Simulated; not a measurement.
# Ca4H8, PBE: a self-consistent calculation at fixed positions

Program: an electronic-structure code (development build), plane waves with its own PAW datasets. The cell is disordered. It was generated, and needn't be a real material.

## Input

Lengths are in Å, energies in eV and positions fractional. Keys for the starting density, mixing and convergence are left out.

```yaml
crystal:
  lattice:
    - [6.599529, 0.756117, 0.135593]
    - [0.68348, 5.359243, -0.165851]
    - [0.137998, 0.619113, 4.78364]
  atoms:
    - { symbol: Ca, position: [0.010707, 0.460841, 0.972608] }
    - { symbol: Ca, position: [0.340871, 0.185459, 0.466675] }
    - { symbol: Ca, position: [0.646629, 0.594965, 0.492108] }
    - { symbol: Ca, position: [0.702717, 0.052398, 0.945513] }
    - { symbol: H, position: [0.977525, 0.31526, 0.533856] }
    - { symbol: H, position: [0.805623, 0.060521, 0.40548] }
    - { symbol: H, position: [0.304335, 0.680425, 0.739432] }
    - { symbol: H, position: [0.259588, 0.946188, 0.942016] }
    - { symbol: H, position: [0.329471, 0.57801, 0.012973] }
    - { symbol: H, position: [0.031508, 0.058627, 0.621735] }
    - { symbol: H, position: [0.937424, 0.808585, 0.277519] }
    - { symbol: H, position: [0.946217, 0.867728, 0.547192] }
kpoints:
  mp_grid: { grid: [3, 4, 4], shift: [0.0, 0.5, 0.5] }
magnetization:
  spin_polarized: false
scf:
  occupations: { method: fermi_dirac }
  lower_state_search: "off"
hamiltonian:
  pseudopotentials: { kind: paw }
  xc: pbe
basis:
  ecutwfc: 420
```

## Result

- Free energy: -7389.6879 eV per cell, -615.8073 eV per atom (its zero depends on the PAW datasets)
- Energy extrapolated to zero smearing: -7389.6320 eV per cell
- Valence electrons: 48
- k-points at the start of the run: 24
- Spin: not polarised

Electrons near each atom are the smooth valence density's integral over a sphere (radii in Å: Ca 1.40, H 0.66). The spheres may overlap, only waves up to 11 Å⁻¹ are summed, and the values aren't ionic charges.

| Atom | Electrons |
|---|---|
| Ca 1 | 8.46 |
| Ca 2 | 8.43 |
| Ca 3 | 8.46 |
| Ca 4 | 8.48 |
| H 5 | 0.62 |
| H 6 | 0.57 |
| H 7 | 0.56 |
| H 8 | 0.52 |
| H 9 | 0.54 |
| H 10 | 0.56 |
| H 11 | 0.60 |
| H 12 | 0.55 |

Long-wave Fourier components of the smooth valence density, as the integral over the cell of the density times exp(-iG·r), in electrons:

| h k l | d, Å | Re | Im |
|---|---|---|---|
| 1 0 0 | 6.448 | -0.66 | 5.99 |
| 0 1 0 | 5.230 | -1.77 | -5.50 |
| 0 0 1 | 4.797 | -1.81 | 2.62 |
| 1 1 0 | 4.623 | -10.7 | 0.65 |
| 1 0 1 | 3.926 | 8.30 | 4.68 |
| 1 0 -1 | 3.776 | 10.5 | 2.18 |
| 0 1 1 | 3.701 | 1.02 | 0.41 |
| 1 -1 0 | 3.665 | 0.39 | 0.99 |
| 1 1 1 | 3.523 | -0.67 | 10.8 |
| 0 1 -1 | 3.390 | 1.14 | -0.90 |
| 2 0 0 | 3.224 | -3.18 | -1.94 |
| 1 1 -1 | 3.164 | -0.16 | 7.73 |
| 2 1 0 | 3.084 | -4.14 | 5.03 |
| 1 -1 -1 | 2.968 | -13.8 | 14.6 |

This state isn't known to be the ground state.
